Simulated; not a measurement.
# LaO2I2, r2SCAN: a self-consistent calculation at fixed positions

Program: an electronic-structure code (development build), plane waves with its own PAW datasets. The cell is a crystal's, with a point defect. It was generated, and needn't be a real material.

## Input

Lengths are in Å, energies in eV and positions fractional. Keys for the starting density, mixing and convergence are left out.

```yaml
crystal:
  lattice:
    - [4.012882, -0.056702, -0.043759]
    - [-0.056702, 4.108612, -0.043902]
    - [-0.096367, -0.096682, 8.868571]
  atoms:
    - { symbol: La, position: [0.013038, 0.476214, 0.127471] }
    - { symbol: O, position: [0.029014, 0.032343, 0.994289] }
    - { symbol: O, position: [0.447671, 0.488128, 0.977247] }
    - { symbol: I, position: [0.976514, 0.503971, 0.669997] }
    - { symbol: I, position: [0.486348, 0.975409, 0.355479] }
kpoints:
  mp_grid: { grid: [5, 5, 2], shift: [0.0, 0.5, 0.5] }
magnetization:
  spin_polarized: false
scf:
  occupations: { method: gaussian, width: 0.1903 }
  lower_state_search: "off"
hamiltonian:
  pseudopotentials: { kind: paw }
  xc: r2scan
basis:
  ecutwfc: 500
```

## Result

- Free energy: -22456.9680 eV per cell, -4491.3936 eV per atom (its zero depends on the PAW datasets)
- Energy extrapolated to zero smearing: -22456.8807 eV per cell
- Valence electrons: 57
- k-points at the start of the run: 25
- Spin: not polarised

Electrons near each atom are the smooth valence density's integral over a sphere (radii in Å: La 1.40, O 0.95, I 1.40). The spheres may overlap, only waves up to 11 Å⁻¹ are summed, and the values aren't ionic charges.

| Atom | Electrons |
|---|---|
| La 1 | 8.33 |
| O 2 | 5.47 |
| O 3 | 5.42 |
| I 4 | 14.81 |
| I 5 | 15.09 |

Long-wave Fourier components of the smooth valence density, as its integral over the cell times exp(-iG·r), in electrons:

| h k l | d, Å | Re | Im |
|---|---|---|---|
| 0 0 1 | 8.865 | 0.94 | -4.33 |
| 0 0 2 | 4.433 | 0.09 | -2.88 |
| 0 1 0 | 4.107 | -6.02 | -0.09 |
| 1 0 0 | 4.011 | 5.85 | -2.36 |
| 0 1 -1 | 3.758 | -6.05 | 13.1 |
| 0 1 1 | 3.695 | -4.55 | -19.4 |
| 1 0 -1 | 3.685 | 8.00 | -18.1 |
| 1 0 1 | 3.624 | 3.16 | 11.9 |
| 0 1 -2 | 3.046 | 4.93 | -23.3 |
| 1 0 -2 | 3.008 | -4.77 | 20.4 |
| 0 1 2 | 2.980 | 1.34 | 19.4 |
| 0 0 3 | 2.955 | 24.4 | -4.96 |
| 1 0 2 | 2.942 | -0.41 | -25.4 |
| 1 -1 0 | 2.911 | -14.6 | 1.07 |

This state isn't known to be the ground state.
